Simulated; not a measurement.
# CoO3Ca, PBE +U: a self-consistent calculation at fixed positions

Program: an electronic-structure code (development build), plane waves with its own PAW datasets. The cell is a known structure type with other elements put in, at an estimated volume. It was generated, and needn't be a real material.

## Input

Lengths are in Å, energies in eV and positions fractional. Keys for the starting density, mixing and convergence are left out.

```yaml
crystal:
  lattice:
    - [3.78489458, 0.0, 0.0]
    - [0.0, 3.78489458, 0.0]
    - [0.0, 0.0, 3.78489458]
  atoms:
    - { symbol: Co, position: [0.0, 0.0, 0.0], spin: 5.0 }
    - { symbol: O, position: [0.5, 0.0, 0.0] }
    - { symbol: O, position: [0.0, 0.5, 0.0] }
    - { symbol: O, position: [0.0, 0.0, 0.5] }
    - { symbol: Ca, position: [0.5, 0.5, 0.5] }
kpoints:
  mp_grid: { grid: [5, 5, 5], shift: [0.5, 0.5, 0.5] }
magnetization:
  spin_polarized: true
scf:
  occupations: { method: fermi_dirac }
hamiltonian:
  pseudopotentials: { kind: paw }
  xc: pbe
  hubbard:
    projectors: all-electron-ortho-atomic
    sites: [{ species: Co, l: d, u_eff: 3.13 }]
basis:
  ecutwfc: 420
```

## Result

- Free energy: -8644.0630 eV per cell, -1728.8126 eV per atom (its zero depends on the PAW datasets)
- Energy extrapolated to zero smearing: -8644.0384 eV per cell
- Valence electrons: 45
- k-points at the start of the run: 63 (the crystal's symmetry wasn't imposed)
- Spin: collinear
- Total spin moment of the cell: about 2.8 μB

Electrons near each atom are the smooth valence density's integral over a sphere (radii in Å: Co 1.39, O 0.95, Ca 1.40). The spheres may overlap, only waves up to 11 Å⁻¹ are summed, and the values aren't ionic charges. The spin moments are the program's own, from other spheres that don't overlap.

| Atom | Electrons | Spin moment, μB |
|---|---|---|
| Co 1 | 17.83 | 2.17 |
| O 2 | 5.65 | 0.13 |
| O 3 | 5.65 | 0.13 |
| O 4 | 5.65 | 0.13 |
| Ca 5 | 8.38 | 0.01 |

Eigenvalues of the Hubbard occupation matrices (spin up; spin down):

- Co 1 3d: 0.82 0.82 1.00 1.00 1.00; 0.30 0.30 0.42 0.42 0.97

Long-wave Fourier components of the smooth valence density, as the integral over the cell of the density times exp(-iG·r), in electrons:

| h k l | d, Å | Re | Im |
|---|---|---|---|
| 0 0 1 | 3.785 | 12.0 | 0.00 |
| 0 1 0 | 3.785 | 12.0 | 0.00 |
| 1 0 0 | 3.785 | 12.0 | 0.00 |
| 0 1 1 | 2.676 | 12.5 | 0.00 |
| 0 1 -1 | 2.676 | 12.5 | 0.00 |
| 1 0 1 | 2.676 | 12.5 | 0.00 |
| 1 0 -1 | 2.676 | 12.5 | 0.00 |
| 1 1 0 | 2.676 | 12.5 | 0.00 |
| 1 -1 0 | 2.676 | 12.5 | 0.00 |
| 1 1 1 | 2.185 | -4.02 | 0.00 |
| 1 1 -1 | 2.185 | -3.98 | 0.00 |
| 1 -1 1 | 2.185 | -3.98 | 0.00 |
| 1 -1 -1 | 2.185 | -3.98 | 0.00 |
| 0 0 2 | 1.892 | 20.6 | 0.00 |

This state isn't known to be the ground state.
